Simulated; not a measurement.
# CrF3K, PBEsol +U with spin-orbit coupling: a self-consistent calculation at fixed positions

Program: an electronic-structure code (development build), plane waves with its own PAW datasets. The cell is a known structure type with other elements put in, at an estimated volume. It was generated, and needn't be a real material.

## Input

Lengths are in Å, energies in eV and positions fractional. Keys for the starting density, mixing and convergence are left out.

```yaml
crystal:
  lattice:
    - [4.3431037, 0.0, 0.0]
    - [0.0, 4.3431037, 0.0]
    - [0.0, 0.0, 4.3431037]
  atoms:
    - { symbol: Cr, position: [0.0, 0.0, 0.0] }
    - { symbol: F, position: [0.5, 0.0, 0.0] }
    - { symbol: F, position: [0.0, 0.5, 0.0] }
    - { symbol: F, position: [0.0, 0.0, 0.5] }
    - { symbol: K, position: [0.5, 0.5, 0.5] }
kpoints:
  mp_grid: { grid: [4, 4, 4], shift: [0.5, 0.5, 0.5] }
magnetization:
  noncollinear: true
  spin_orbit: true
scf:
  occupations: { method: fermi_dirac }
hamiltonian:
  pseudopotentials: { kind: paw_fr }
  xc: pbesol
  hubbard:
    projectors: all-electron-ortho-atomic
    sites: [{ species: Cr, l: d, u_eff: 4.27 }]
basis:
  ecutwfc: 420
```

## Result

- Free energy: -7266.2608 eV per cell, -1453.2522 eV per atom (its zero depends on the PAW datasets)
- Energy extrapolated to zero smearing: -7266.2608 eV per cell
- Valence electrons: 44
- k-points at the start of the run: 4
- Spin: spinor wavefunctions, with every site's spin moment under 0.01 μB

Electrons near each atom are the smooth valence density's integral over a sphere (radii in Å: Cr 1.40, F 0.96, K 1.40). The spheres may overlap, only waves up to 11 Å⁻¹ are summed, and the values aren't ionic charges.

| Atom | Electrons |
|---|---|
| Cr 1 | 12.92 |
| F 2 | 6.68 |
| F 3 | 6.68 |
| F 4 | 6.68 |
| K 5 | 7.80 |

Eigenvalues of the Hubbard occupation matrices (spin and orbital together):

- Cr 1 3d: 0.04 0.04 0.10 0.10 0.10 0.10 0.99 0.99 0.99 0.99

Long-wave Fourier components of the smooth valence density, as its integral over the cell times exp(-iG·r), in electrons:

| h k l | d, Å | Re | Im |
|---|---|---|---|
| 0 0 1 | 4.343 | 10.9 | 0.00 |
| 0 1 0 | 4.343 | 10.9 | 0.00 |
| 1 0 0 | 4.343 | 10.9 | 0.00 |
| 0 1 1 | 3.071 | 8.97 | 0.00 |
| 0 1 -1 | 3.071 | 8.97 | 0.00 |
| 1 0 1 | 3.071 | 8.97 | 0.00 |
| 1 0 -1 | 3.071 | 8.97 | 0.00 |
| 1 1 0 | 3.071 | 8.97 | 0.00 |
| 1 -1 0 | 3.071 | 8.97 | 0.00 |
| 1 1 1 | 2.507 | -10.6 | 0.00 |
| 1 1 -1 | 2.507 | -10.6 | 0.00 |
| 1 -1 1 | 2.507 | -10.6 | 0.00 |
| 1 -1 -1 | 2.507 | -10.6 | 0.00 |
| 0 0 2 | 2.172 | 23.6 | 0.00 |

A later search on this cell and these settings reached a lower state, so the state above isn't the ground state.
